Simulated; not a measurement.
# Bi4I2O8LuLa, PBE: a self-consistent calculation at fixed positions

Program: an electronic-structure code (development build), plane waves with its own PAW datasets. The cell is a stack of two films. It was generated, and needn't be a real material.

## Input

Lengths are in Å, energies in eV and positions fractional. Keys for the starting density, mixing and convergence are left out.

```yaml
crystal:
  lattice:
    - [4.032782, 0.021218, -0.030009]
    - [0.053785, 9.835089, -0.110062]
    - [-0.062871, -0.090966, 8.223565]
  atoms:
    - { symbol: Bi, position: [0.054901, 0.358337, 0.283076] }
    - { symbol: Bi, position: [0.044371, 0.912597, 0.084639] }
    - { symbol: I, position: [0.537463, 0.052017, 0.404267] }
    - { symbol: O, position: [0.05884, 0.520054, 0.114863] }
    - { symbol: O, position: [0.584075, 0.438197, 0.360831] }
    - { symbol: O, position: [0.098756, 0.743538, 0.27235] }
    - { symbol: O, position: [0.553964, 0.811496, 0.038317] }
    - { symbol: Lu, position: [0.574446, 0.619091, 0.187179] }
    - { symbol: La, position: [0.198733, 0.480992, 0.814608] }
    - { symbol: Bi, position: [0.686817, 0.228252, 0.582203] }
    - { symbol: Bi, position: [0.667281, 0.767837, 0.585492] }
    - { symbol: O, position: [0.167253, 0.333898, 0.611478] }
    - { symbol: O, position: [0.641562, 0.345145, 0.816643] }
    - { symbol: O, position: [0.170568, 0.652297, 0.59826] }
    - { symbol: O, position: [0.696356, 0.643452, 0.839689] }
    - { symbol: I, position: [0.165691, 0.994663, 0.848926] }
kpoints:
  mp_grid: { grid: [5, 2, 3], shift: [0.5, 0.0, 0.5] }
magnetization:
  spin_polarized: false
scf:
  occupations: { method: gaussian, width: 0.0302 }
  lower_state_search: "off"
hamiltonian:
  pseudopotentials: { kind: paw }
  xc: pbe
basis:
  ecutwfc: 420
```

## Result

- Free energy: -90126.7823 eV per cell, -5632.9239 eV per atom (its zero depends on the PAW datasets)
- Energy extrapolated to zero smearing: -90126.7823 eV per cell
- Valence electrons: 178
- k-points at the start of the run: 16
- Spin: not polarised

Electrons near each atom are the smooth valence density's integral over a sphere (radii in Å: Bi 1.40, I 1.40, O 0.95, Lu 1.40, La 1.40). The spheres may overlap, only waves up to 11 Å⁻¹ are summed, and the values aren't ionic charges.

| Atom | Electrons |
|---|---|
| Bi 1 | 12.77 |
| Bi 2 | 13.24 |
| I 3 | 15.44 |
| O 4 | 5.68 |
| O 5 | 5.63 |
| O 6 | 5.55 |
| O 7 | 5.62 |
| Lu 8 | 22.86 |
| La 9 | 8.39 |
| Bi 10 | 13.09 |
| Bi 11 | 12.56 |
| O 12 | 5.67 |
| O 13 | 5.63 |
| O 14 | 5.54 |
| O 15 | 5.50 |
| I 16 | 15.58 |

Long-wave Fourier components of the smooth valence density, as its integral over the cell times exp(-iG·r), in electrons:

| h k l | d, Å | Re | Im |
|---|---|---|---|
| 0 1 0 | 9.833 | -12.1 | 16.4 |
| 0 0 1 | 8.221 | -3.72 | -13.5 |
| 0 1 -1 | 6.377 | -13.8 | 11.2 |
| 0 1 1 | 6.240 | 10.9 | 37.0 |
| 0 2 0 | 4.916 | 5.88 | -0.93 |
| 0 2 -1 | 4.261 | 32.6 | 13.5 |
| 0 2 1 | 4.179 | 16.3 | -0.98 |
| 0 0 2 | 4.111 | -16.0 | -10.7 |
| 1 0 0 | 4.032 | -11.4 | 6.50 |
| 0 1 -2 | 3.823 | 5.67 | -16.0 |
| 0 1 2 | 3.763 | 51.6 | 15.8 |
| 1 1 0 | 3.745 | 0.72 | -15.0 |
| 1 -1 0 | 3.717 | 8.38 | 0.98 |
| 1 0 -1 | 3.642 | 9.67 | -19.7 |

This state isn't known to be the ground state.
